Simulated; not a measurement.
# S8Co2P2Li2, a composed functional: a self-consistent calculation at fixed positions

Program: an electronic-structure code (development build), plane waves with its own PAW datasets. The cell is a known structure type with other elements put in, at an estimated volume. It was generated, and needn't be a real material.

## Input

Lengths are in Å, energies in eV and positions fractional. Keys for the starting density, mixing and convergence are left out.

```yaml
crystal:
  lattice:
    - [0.0, 7.06418189, 0.0]
    - [7.06418189, 0.0, 0.0]
    - [3.53209094, 3.53209094, -5.91185617]
  atoms:
    - { symbol: S, position: [0.29176, 0.491, 0.71724], spin: 0.0 }
    - { symbol: S, position: [0.491, 0.991, 0.71724], spin: 0.0 }
    - { symbol: S, position: [0.991, 0.79176, 0.71724], spin: 0.0 }
    - { symbol: S, position: [0.79176, 0.29176, 0.71724], spin: 0.0 }
    - { symbol: S, position: [0.20824, 0.70824, 0.28276], spin: 0.0 }
    - { symbol: S, position: [0.009, 0.20824, 0.28276], spin: 0.0 }
    - { symbol: S, position: [0.509, 0.009, 0.28276], spin: 0.0 }
    - { symbol: S, position: [0.70824, 0.509, 0.28276], spin: 0.0 }
    - { symbol: Co, position: [0.0, 0.5, 0.0], spin: 3.0 }
    - { symbol: Co, position: [0.5, 0.0, 0.0], spin: -3.0 }
    - { symbol: P, position: [0.25, 0.75, 0.5], spin: 0.0 }
    - { symbol: P, position: [0.75, 0.25, 0.5], spin: 0.0 }
    - { symbol: Li, position: [0.25, 0.25, 0.5], spin: 0.0 }
    - { symbol: Li, position: [0.75, 0.75, 0.5], spin: 0.0 }
kpoints:
  mp_grid: { grid: [3, 3, 3], shift: [0.0, 0.0, 0.5] }
magnetization:
  spin_polarized: true
scf:
  occupations: { method: fermi_dirac }
hamiltonian:
  pseudopotentials: { kind: paw }
  xc:
    exchange: { pbe: { weight: 1.0, kappa: 0.967, mu: 0.1531 } }
    correlation: { lyp: 1.0 }
total_charge: 2
basis:
  ecutwfc: 420
```

## Result

- Free energy: -19238.4141 eV per cell, -1374.1724 eV per atom (its zero depends on the PAW datasets)
- Energy extrapolated to zero smearing: -19238.3863 eV per cell
- Valence electrons: 96
- k-points at the start of the run: 8
- Spin: collinear
- Total spin moment of the cell: about 0.0 μB

Electrons near each atom are the smooth valence density's integral over a sphere (radii in Å: S 1.32, Co 1.39, P 1.39, Li 1.40). The spheres may overlap, only waves up to 11 Å⁻¹ are summed, and the values aren't ionic charges. The spin moments are the program's own, from other spheres that don't overlap.

| Atom | Electrons | Spin moment, μB |
|---|---|---|
| S 1 | 5.48 | 0.01 |
| S 2 | 5.48 | -0.01 |
| S 3 | 5.48 | 0.01 |
| S 4 | 5.48 | -0.01 |
| S 5 | 5.48 | -0.01 |
| S 6 | 5.48 | 0.01 |
| S 7 | 5.48 | -0.01 |
| S 8 | 5.48 | 0.01 |
| Co 9 | 16.68 | 1.58 |
| Co 10 | 16.68 | -1.58 |
| P 11 | 6.04 | 0.00 |
| P 12 | 6.04 | 0.00 |
| Li 13 | 2.24 | 0.00 |
| Li 14 | 2.24 | 0.00 |

Long-wave Fourier components of the smooth valence density, as its integral over the cell times exp(-iG·r), in electrons:

| h k l | d, Å | Re | Im |
|---|---|---|---|
| 0 0 1 | 5.912 | 10.8 | 0.00 |
| 1 1 1 | 4.995 | -44.0 | 0.00 |
| 1 -1 0 | 4.995 | -44.0 | 0.00 |
| 1 1 2 | 3.816 | -24.5 | 0.00 |
| 1 1 0 | 3.816 | -24.5 | 0.00 |
| 1 -1 1 | 3.816 | -24.5 | 0.00 |
| 1 -1 -1 | 3.816 | -24.5 | 0.00 |
| 0 2 1 | 3.532 | 27.3 | 0.00 |
| 2 0 1 | 3.532 | 27.3 | 0.00 |
| 1 2 1 | 3.052 | 10.4 | 0.00 |
| 1 2 2 | 3.052 | 10.4 | 0.00 |
| 1 -2 0 | 3.052 | -10.4 | 0.00 |
| 1 -2 -1 | 3.052 | -10.4 | 0.00 |
| 2 1 1 | 3.052 | -10.4 | 0.00 |

This state isn't known to be the ground state.
